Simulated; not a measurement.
# DySi2, r2SCAN: a self-consistent calculation at fixed positions

Program: an electronic-structure code (development build), plane waves with its own PAW datasets. The system is an isolated atom, molecule or cluster in a periodic box.

## Input

Lengths are in Å, energies in eV and positions fractional. Keys for the starting density, mixing and convergence are left out.

```yaml
crystal:
  lattice:
    - [13.916557, 0.0, 0.0]
    - [0.0, 13.916557, 0.0]
    - [0.0, 0.0, 13.916557]
  atoms:
    - { symbol: Dy, position: [0.5, 0.5, 0.5] }
    - { symbol: Si, position: [0.641344482, 0.418394772, 0.386261423] }
    - { symbol: Si, position: [0.500028263, 0.663161504, 0.386261423] }
kpoints:
  mp_grid: { grid: [1, 1, 1], shift: [0.0, 0.0, 0.0] }
magnetization:
  spin_polarized: false
scf:
  occupations: { method: fermi_dirac }
hamiltonian:
  pseudopotentials: { kind: paw }
  xc: r2scan
basis:
  ecutwfc: 500
```

## Result

- Free energy: -11882.7455 eV per cell, -3960.9152 eV per atom (its zero depends on the PAW datasets)
- Energy extrapolated to zero smearing: -11882.4611 eV per cell
- Valence electrons: 28
- k-points at the start of the run: 1
- Spin: not polarised

Electrons near each atom are the smooth valence density's integral over a sphere (radii in Å: Dy 1.40, Si 1.40). The spheres may overlap, only waves up to 11 Å⁻¹ are summed, and the values aren't ionic charges.

| Atom | Electrons |
|---|---|
| Dy 1 | 17.85 |
| Si 2 | 2.72 |
| Si 3 | 2.72 |

Long-wave Fourier components of the smooth valence density, as its integral over the cell times exp(-iG·r), in electrons:

| h k l | d, Å | Re | Im |
|---|---|---|---|
| 0 0 1 | 13.917 | -25.0 | -5.32 |
| 0 1 0 | 13.917 | -24.5 | 1.49 |
| 1 0 0 | 13.917 | -25.5 | 3.15 |
| 0 1 1 | 9.841 | 23.3 | 2.44 |
| 0 1 -1 | 9.841 | 21.5 | -4.58 |
| 1 0 1 | 9.841 | 25.0 | 1.83 |
| 1 0 -1 | 9.841 | 21.2 | -6.33 |
| 1 1 0 | 9.841 | 24.0 | -4.62 |
| 1 -1 0 | 9.841 | 21.1 | -0.53 |
| 1 1 1 | 8.035 | -24.7 | -0.10 |
| 1 1 -1 | 8.035 | -19.1 | 6.70 |
| 1 -1 1 | 8.035 | -20.2 | -1.34 |
| 1 -1 -1 | 8.035 | -19.6 | 2.11 |
| 0 0 2 | 6.958 | 18.7 | 6.58 |

This state isn't known to be the ground state.
